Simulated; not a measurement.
# AuOK3, r2SCAN: a self-consistent calculation at fixed positions

Program: an electronic-structure code (development build), plane waves with its own PAW datasets. The cell is strained, with displaced atoms. It was generated, and needn't be a real material.

## Input

Lengths are in Å, energies in eV and positions fractional. Keys for the starting density, mixing and convergence are left out.

```yaml
crystal:
  lattice:
    - [5.48432, 0.010364, 0.041936]
    - [0.010364, 5.346341, -0.050761]
    - [0.041936, -0.050761, 5.353662]
  atoms:
    - { symbol: Au, position: [0.022832, 0.9923, 0.017353] }
    - { symbol: O, position: [0.49603, 0.520232, 0.51018] }
    - { symbol: K, position: [0.469065, 0.543149, 0.969825] }
    - { symbol: K, position: [0.013728, 0.551252, 0.538381] }
    - { symbol: K, position: [0.530649, 0.984928, 0.482763] }
kpoints:
  mp_grid: { grid: [4, 4, 4], shift: [0.0, 0.5, 0.5] }
magnetization:
  spin_polarized: false
scf:
  occupations: { method: fermi_dirac }
  lower_state_search: "off"
hamiltonian:
  pseudopotentials: { kind: paw }
  xc: r2scan
basis:
  ecutwfc: 500
```

## Result

- Free energy: -18360.7378 eV per cell, -3672.1476 eV per atom (its zero depends on the PAW datasets)
- Energy extrapolated to zero smearing: -18360.7366 eV per cell
- Valence electrons: 52
- k-points at the start of the run: 32
- Spin: not polarised

Electrons near each atom are the smooth valence density's integral over a sphere (radii in Å: Au 1.40, O 0.95, K 1.40). The spheres may overlap, only waves up to 11 Å⁻¹ are summed, and the values aren't ionic charges.

| Atom | Electrons |
|---|---|
| Au 1 | 17.78 |
| O 2 | 5.55 |
| K 3 | 7.88 |
| K 4 | 7.85 |
| K 5 | 7.87 |

Long-wave Fourier components of the smooth valence density, as the integral over the cell of the density times exp(-iG·r), in electrons:

| h k l | d, Å | Re | Im |
|---|---|---|---|
| 1 0 0 | 5.484 | 3.28 | -3.14 |
| 0 0 1 | 5.353 | 3.22 | 0.85 |
| 0 1 0 | 5.346 | 3.79 | 6.41 |
| 1 0 1 | 3.860 | 13.9 | -4.58 |
| 1 1 0 | 3.836 | 13.9 | 0.68 |
| 1 -1 0 | 3.820 | 12.9 | 1.10 |
| 0 1 -1 | 3.819 | 13.9 | 4.18 |
| 1 0 -1 | 3.801 | 13.2 | -2.81 |
| 0 1 1 | 3.747 | 12.4 | -5.70 |
| 1 -1 1 | 3.146 | 21.7 | -1.82 |
| 1 1 -1 | 3.122 | 22.8 | -2.96 |
| 1 1 1 | 3.114 | 21.9 | -4.21 |
| 1 -1 -1 | 3.074 | 21.8 | -0.20 |
| 2 0 0 | 2.742 | 27.8 | -3.61 |

This state isn't known to be the ground state.
